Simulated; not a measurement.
# Ni2Mg4, r2SCAN: a self-consistent calculation at fixed positions

Program: an electronic-structure code (development build), plane waves with its own PAW datasets. The cell is a known structure type with other elements put in, at an estimated volume. It was generated, and needn't be a real material.

## Input

Lengths are in Å, energies in eV and positions fractional. Keys for the starting density, mixing and convergence are left out.

```yaml
crystal:
  lattice:
    - [5.20726203, 0.0, 0.0]
    - [0.0, 5.20726203, 0.0]
    - [0.0, 0.0, 3.5366513]
  symmetry: { detect: false, time_reversal: true }
  atoms:
    - { symbol: Ni, position: [0.0, 0.0, 0.0], spin: 2.0 }
    - { symbol: Ni, position: [0.5, 0.5, 0.5], spin: 2.0 }
    - { symbol: Mg, position: [0.305, 0.305, 0.0] }
    - { symbol: Mg, position: [0.195, 0.805, 0.5] }
    - { symbol: Mg, position: [0.695, 0.695, 0.0] }
    - { symbol: Mg, position: [0.805, 0.195, 0.5] }
kpoints:
  mp_grid: { grid: [4, 4, 5], shift: [0.5, 0.5, 0.5] }
magnetization:
  spin_polarized: true
  magnetic_field: -54.9
scf:
  occupations: { method: gaussian, width: 0.1404 }
  lower_state_search: standard
hamiltonian:
  pseudopotentials: { kind: paw }
  xc: r2scan
basis:
  ecutwfc: 500
```

## Result

- Free energy: -19392.6575 eV per cell, -3232.1096 eV per atom (its zero depends on the PAW datasets)
- Energy extrapolated to zero smearing: -19392.6462 eV per cell
- Valence electrons: 76
- k-points at the start of the run: 40
- Spin: collinear, with every site's spin moment under 0.01 μB

Electrons near each atom are the smooth valence density's integral over a sphere (radii in Å: Ni 1.38, Mg 1.40). The spheres may overlap, only waves up to 11 Å⁻¹ are summed, and the values aren't ionic charges.

| Atom | Electrons |
|---|---|
| Ni 1 | 18.00 |
| Ni 2 | 18.00 |
| Mg 3 | 9.35 |
| Mg 4 | 9.35 |
| Mg 5 | 9.35 |
| Mg 6 | 9.35 |

Long-wave Fourier components of the smooth valence density, as the integral over the cell of the density times exp(-iG·r), in electrons:

| h k l | d, Å | Re | Im |
|---|---|---|---|
| 1 1 0 | 3.682 | 33.5 | 0.00 |
| 1 -1 0 | 3.682 | 33.5 | 0.00 |
| 0 1 1 | 2.926 | 17.6 | 0.00 |
| 0 1 -1 | 2.926 | 17.6 | 0.00 |
| 1 0 1 | 2.926 | 17.6 | 0.00 |
| 1 0 -1 | 2.926 | 17.6 | 0.00 |
| 0 2 0 | 2.604 | 4.89 | 0.00 |
| 2 0 0 | 2.604 | 4.89 | 0.00 |
| 1 1 1 | 2.551 | -23.2 | 0.00 |
| 1 1 -1 | 2.551 | -23.2 | 0.00 |
| 1 -1 1 | 2.551 | 23.2 | 0.00 |
| 1 -1 -1 | 2.551 | 23.2 | 0.00 |
| 1 2 0 | 2.329 | 15.0 | 0.00 |
| 1 -2 0 | 2.329 | -15.0 | 0.00 |

This state isn't known to be the ground state.
